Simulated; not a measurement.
# Bi8Ge2Hg4, r2SCAN: a self-consistent calculation at fixed positions

Program: an electronic-structure code (development build), plane waves with its own PAW datasets. The cell is a known structure type with other elements put in, at an estimated volume. It was generated, and needn't be a real material.

## Input

Lengths are in Å, energies in eV and positions fractional. Keys for the starting density, mixing and convergence are left out.

```yaml
crystal:
  lattice:
    - [-4.089336, 6.562261, 0.0]
    - [4.089336, 0.0, 7.112832]
    - [4.089336, 6.562261, 0.0]
  atoms:
    - { symbol: Bi, position: [0.2911, 0.084, 0.1729] }
    - { symbol: Bi, position: [0.7929, 0.084, 0.2431] }
    - { symbol: Bi, position: [0.2431, 0.416, 0.7929] }
    - { symbol: Bi, position: [0.1729, 0.416, 0.2911] }
    - { symbol: Bi, position: [0.7089, 0.916, 0.8271] }
    - { symbol: Bi, position: [0.2071, 0.916, 0.7569] }
    - { symbol: Bi, position: [0.7569, 0.584, 0.2071] }
    - { symbol: Bi, position: [0.8271, 0.584, 0.7089] }
    - { symbol: Ge, position: [0.125, 0.25, 0.125] }
    - { symbol: Ge, position: [0.875, 0.75, 0.875] }
    - { symbol: Hg, position: [0.4472, 0.25, 0.4472] }
    - { symbol: Hg, position: [0.8028, 0.25, 0.8028] }
    - { symbol: Hg, position: [0.5528, 0.75, 0.5528] }
    - { symbol: Hg, position: [0.1972, 0.75, 0.1972] }
kpoints:
  mp_grid: { grid: [3, 3, 3], shift: [0.0, 0.0, 0.0] }
magnetization:
  spin_polarized: false
scf:
  occupations: { method: fermi_dirac, width: 0.0534 }
  lower_state_search: "off"
hamiltonian:
  pseudopotentials: { kind: paw }
  xc: r2scan
basis:
  ecutwfc: 500
```

## Result

- Free energy: -163181.1071 eV per cell, -11655.7934 eV per atom (its zero depends on the PAW datasets)
- Energy extrapolated to zero smearing: -163181.0653 eV per cell
- Valence electrons: 228
- k-points at the start of the run: 8
- Spin: not polarised

Electrons near each atom are the smooth valence density's integral over a sphere (radii in Å: Bi 1.40, Ge 1.40, Hg 1.40). The spheres may overlap, only waves up to 11 Å⁻¹ are summed, and the values aren't ionic charges.

| Atom | Electrons |
|---|---|
| Bi 1 | 13.24 |
| Bi 2 | 13.24 |
| Bi 3 | 13.24 |
| Bi 4 | 13.24 |
| Bi 5 | 13.24 |
| Bi 6 | 13.24 |
| Bi 7 | 13.24 |
| Bi 8 | 13.24 |
| Ge 9 | 14.92 |
| Ge 10 | 14.92 |
| Hg 11 | 18.78 |
| Hg 12 | 18.78 |
| Hg 13 | 18.78 |
| Hg 14 | 18.78 |

Long-wave Fourier components of the smooth valence density, as its integral over the cell times exp(-iG·r), in electrons:

| h k l | d, Å | Re | Im |
|---|---|---|---|
| 0 0 1 | 6.238 | 8.95 | 0.00 |
| 0 1 1 | 6.238 | -8.95 | 0.00 |
| 1 0 0 | 6.238 | 8.95 | 0.00 |
| 1 -1 0 | 6.238 | 8.95 | 0.00 |
| 1 1 1 | 4.823 | 6.57 | 0.00 |
| 1 -1 1 | 4.823 | -6.57 | 0.00 |
| 0 1 -1 | 3.916 | 24.8 | 0.00 |
| 0 2 1 | 3.916 | -24.8 | 0.00 |
| 1 1 0 | 3.916 | -24.8 | 0.00 |
| 1 -2 0 | 3.916 | -24.8 | 0.00 |
| 1 0 2 | 3.723 | -61.8 | 0.00 |
| 1 1 2 | 3.723 | -61.8 | 0.00 |
| 2 0 1 | 3.723 | -61.8 | 0.00 |
| 2 -1 1 | 3.723 | 61.8 | 0.00 |

This state isn't known to be the ground state.
